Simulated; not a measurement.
# PbGa2Te4, PBE: a self-consistent calculation at fixed positions

Program: an electronic-structure code (development build), plane waves with its own PAW datasets. The cell is a known structure type with other elements put in, at an estimated volume. It was generated, and needn't be a real material.

## Input

Lengths are in Å, energies in eV and positions fractional. Keys for the starting density, mixing and convergence are left out.

```yaml
crystal:
  lattice:
    - [0.0, 6.251105, 0.0]
    - [6.251105, 0.0, 0.0]
    - [3.125552, 3.125552, -6.058226]
  atoms:
    - { symbol: Pb, position: [0.0, 0.0, 0.0] }
    - { symbol: Ga, position: [0.75, 0.25, 0.5] }
    - { symbol: Ga, position: [0.5, 0.5, 0.0] }
    - { symbol: Te, position: [0.395, 0.405, 0.73] }
    - { symbol: Te, position: [0.595, 0.125, 0.27] }
    - { symbol: Te, position: [0.875, 0.865, 0.73] }
    - { symbol: Te, position: [0.135, 0.605, 0.27] }
kpoints:
  mp_grid: { grid: [3, 3, 3], shift: [0.0, 0.0, 0.0] }
magnetization:
  spin_polarized: false
scf:
  occupations: { method: fermi_dirac }
  lower_state_search: "off"
hamiltonian:
  pseudopotentials: { kind: paw }
  xc: pbe
basis:
  ecutwfc: 420
```

## Result

- Free energy: -47393.3380 eV per cell, -6770.4769 eV per atom (its zero depends on the PAW datasets)
- Energy extrapolated to zero smearing: -47393.3223 eV per cell
- Valence electrons: 104
- k-points at the start of the run: 6
- Spin: not polarised

Electrons near each atom are the smooth valence density's integral over a sphere (radii in Å: Pb 1.40, Ga 1.40, Te 1.40). The spheres may overlap, only waves up to 11 Å⁻¹ are summed, and the values aren't ionic charges.

| Atom | Electrons |
|---|---|
| Pb 1 | 12.14 |
| Ga 2 | 11.99 |
| Ga 3 | 12.01 |
| Te 4 | 14.17 |
| Te 5 | 14.17 |
| Te 6 | 14.17 |
| Te 7 | 14.17 |

Long-wave Fourier components of the smooth valence density, as its integral over the cell times exp(-iG·r), in electrons:

| h k l | d, Å | Re | Im |
|---|---|---|---|
| 0 0 1 | 6.058 | 4.70 | 0.00 |
| 0 1 1 | 5.555 | -3.44 | 10.1 |
| 1 0 1 | 5.555 | -3.44 | -10.1 |
| 0 1 0 | 5.555 | -3.44 | -10.1 |
| 1 0 0 | 5.555 | -3.44 | 10.1 |
| 1 -1 0 | 4.420 | 10.4 | 0.00 |
| 1 1 1 | 4.420 | 10.4 | 0.00 |
| 1 1 2 | 3.571 | 28.4 | -42.4 |
| 1 -1 1 | 3.571 | 28.4 | 42.4 |
| 1 -1 -1 | 3.571 | 28.4 | -42.4 |
| 1 1 0 | 3.571 | 28.4 | 42.4 |
| 0 1 2 | 3.392 | 2.07 | -10.2 |
| 1 0 2 | 3.392 | 2.07 | 10.2 |
| 0 1 -1 | 3.392 | 2.07 | 10.2 |

This state isn't known to be the ground state.
